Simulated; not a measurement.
# Ge6Ag6Y, r2SCAN: a self-consistent calculation at fixed positions

Program: an electronic-structure code (development build), plane waves with its own PAW datasets. The cell is disordered. It was generated, and needn't be a real material.

## Input

Lengths are in Å, energies in eV and positions fractional. Keys for the starting density, mixing and convergence are left out.

```yaml
crystal:
  lattice:
    - [6.179119, -0.33776, -0.223655]
    - [-0.67255, 5.725779, 0.255639]
    - [-0.565065, -0.271784, 7.233021]
  atoms:
    - { symbol: Ge, position: [0.171864, 0.680449, 0.378345] }
    - { symbol: Ge, position: [0.290199, 0.920582, 0.052948] }
    - { symbol: Ag, position: [0.727511, 0.123108, 0.531345] }
    - { symbol: Ag, position: [0.80453, 0.711354, 0.178342] }
    - { symbol: Ag, position: [0.134095, 0.129496, 0.398893] }
    - { symbol: Ag, position: [0.923117, 0.287108, 0.071493] }
    - { symbol: Ag, position: [0.517582, 0.253428, 0.85999] }
    - { symbol: Ag, position: [0.366681, 0.489448, 0.133444] }
    - { symbol: "Y", position: [0.599705, 0.598178, 0.542495] }
    - { symbol: Ge, position: [0.094443, 0.247711, 0.755643] }
    - { symbol: Ge, position: [0.30345, 0.886349, 0.674344] }
    - { symbol: Ge, position: [0.752795, 0.916249, 0.857925] }
    - { symbol: Ge, position: [0.015125, 0.639536, 0.836762] }
kpoints:
  mp_grid: { grid: [3, 3, 3], shift: [0.0, 0.5, 0.0] }
magnetization:
  spin_polarized: false
scf:
  occupations: { method: fermi_dirac }
  lower_state_search: "off"
hamiltonian:
  pseudopotentials: { kind: paw }
  xc: r2scan
basis:
  ecutwfc: 500
```

## Result

- Free energy: -75296.1898 eV per cell, -5792.0146 eV per atom (its zero depends on the PAW datasets)
- Energy extrapolated to zero smearing: -75296.0954 eV per cell
- Valence electrons: 209
- k-points at the start of the run: 14
- Spin: not polarised

Electrons near each atom are the smooth valence density's integral over a sphere (radii in Å: Ge 1.40, Ag 1.40, Y 1.40). The spheres may overlap, only waves up to 11 Å⁻¹ are summed, and the values aren't ionic charges.

| Atom | Electrons |
|---|---|
| Ge 1 | 13.01 |
| Ge 2 | 12.81 |
| Ag 3 | 18.16 |
| Ag 4 | 18.14 |
| Ag 5 | 18.13 |
| Ag 6 | 18.19 |
| Ag 7 | 18.31 |
| Ag 8 | 18.16 |
| Y 9 | 8.86 |
| Ge 10 | 13.03 |
| Ge 11 | 13.17 |
| Ge 12 | 13.10 |
| Ge 13 | 13.20 |

Long-wave Fourier components of the smooth valence density, as its integral over the cell times exp(-iG·r), in electrons:

| h k l | d, Å | Re | Im |
|---|---|---|---|
| 0 0 1 | 7.215 | 18.3 | 4.88 |
| 1 0 0 | 6.063 | 16.1 | -8.23 |
| 0 1 0 | 5.685 | 9.46 | -8.26 |
| 1 0 -1 | 4.917 | 6.60 | 14.7 |
| 1 -1 0 | 4.554 | -1.86 | 4.02 |
| 0 1 -1 | 4.472 | -31.9 | -20.0 |
| 0 1 1 | 4.458 | -3.45 | 19.9 |
| 1 0 1 | 4.408 | -8.28 | -4.99 |
| 1 -1 -1 | 3.999 | -5.66 | 12.6 |
| 1 1 0 | 3.832 | 5.32 | 1.64 |
| 1 -1 1 | 3.719 | 7.44 | -25.7 |
| 0 0 2 | 3.607 | 3.21 | -1.50 |
| 1 1 -1 | 3.490 | -4.74 | 16.7 |
| 1 1 1 | 3.288 | -25.1 | 1.02 |

This state isn't known to be the ground state.
